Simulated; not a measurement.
# Te, a composed functional: a self-consistent calculation at fixed positions

Program: an electronic-structure code (development build), plane waves with its own PAW datasets. The system is an isolated atom, molecule or cluster in a periodic box.

## Input

Lengths are in Å, energies in eV and positions fractional. Keys for the starting density, mixing and convergence are left out.

```yaml
crystal:
  lattice:
    - [9.87724, 0.0, 0.0]
    - [0.0, 11.703288, 0.0]
    - [0.0, 0.0, 10.128425]
  atoms:
    - { symbol: Te, position: [0.734688, 0.430803, 0.852572] }
kpoints:
  mp_grid: { grid: [1, 1, 1], shift: [0.0, 0.0, 0.0] }
magnetization:
  spin_polarized: false
scf:
  occupations: { method: fermi_dirac }
  lower_state_search: "off"
hamiltonian:
  pseudopotentials: { kind: paw }
  xc: { exchange: r2scan, correlation: pbe }
basis:
  ecutwfc: 500
```

## Result

- Free energy: -6991.1415 eV per cell, -6991.1415 eV per atom (its zero depends on the PAW datasets)
- Energy extrapolated to zero smearing: -6990.9505 eV per cell
- Valence electrons: 16
- k-points at the start of the run: 1
- Spin: not polarised

Electrons near each atom are the smooth valence density's integral over a sphere (radii in Å: Te 1.40). The spheres may overlap, only waves up to 11 Å⁻¹ are summed, and the values aren't ionic charges.

| Atom | Electrons |
|---|---|
| Te 1 | 13.80 |

Long-wave Fourier components of the smooth valence density, as its integral over the cell times exp(-iG·r), in electrons:

| h k l | d, Å | Re | Im |
|---|---|---|---|
| 0 1 0 | 11.703 | -13.9 | -6.45 |
| 0 0 1 | 10.128 | 9.07 | 12.1 |
| 1 0 0 | 9.877 | -1.45 | 15.0 |
| 0 1 1 | 7.659 | -3.01 | -14.2 |
| 0 1 -1 | 7.659 | -12.8 | 6.83 |
| 1 1 0 | 7.548 | 7.31 | -12.4 |
| 1 -1 0 | 7.548 | -4.79 | -13.6 |
| 1 0 1 | 7.071 | -12.1 | 7.41 |
| 1 0 -1 | 7.071 | 10.5 | 9.60 |
| 1 1 1 | 6.052 | 13.6 | -1.55 |
| 1 1 -1 | 6.052 | -5.27 | -12.6 |
| 1 -1 1 | 6.052 | 7.58 | -11.4 |
| 1 -1 -1 | 6.052 | -13.0 | -4.12 |
| 0 2 0 | 5.852 | 8.73 | 10.3 |

This state isn't known to be the ground state.
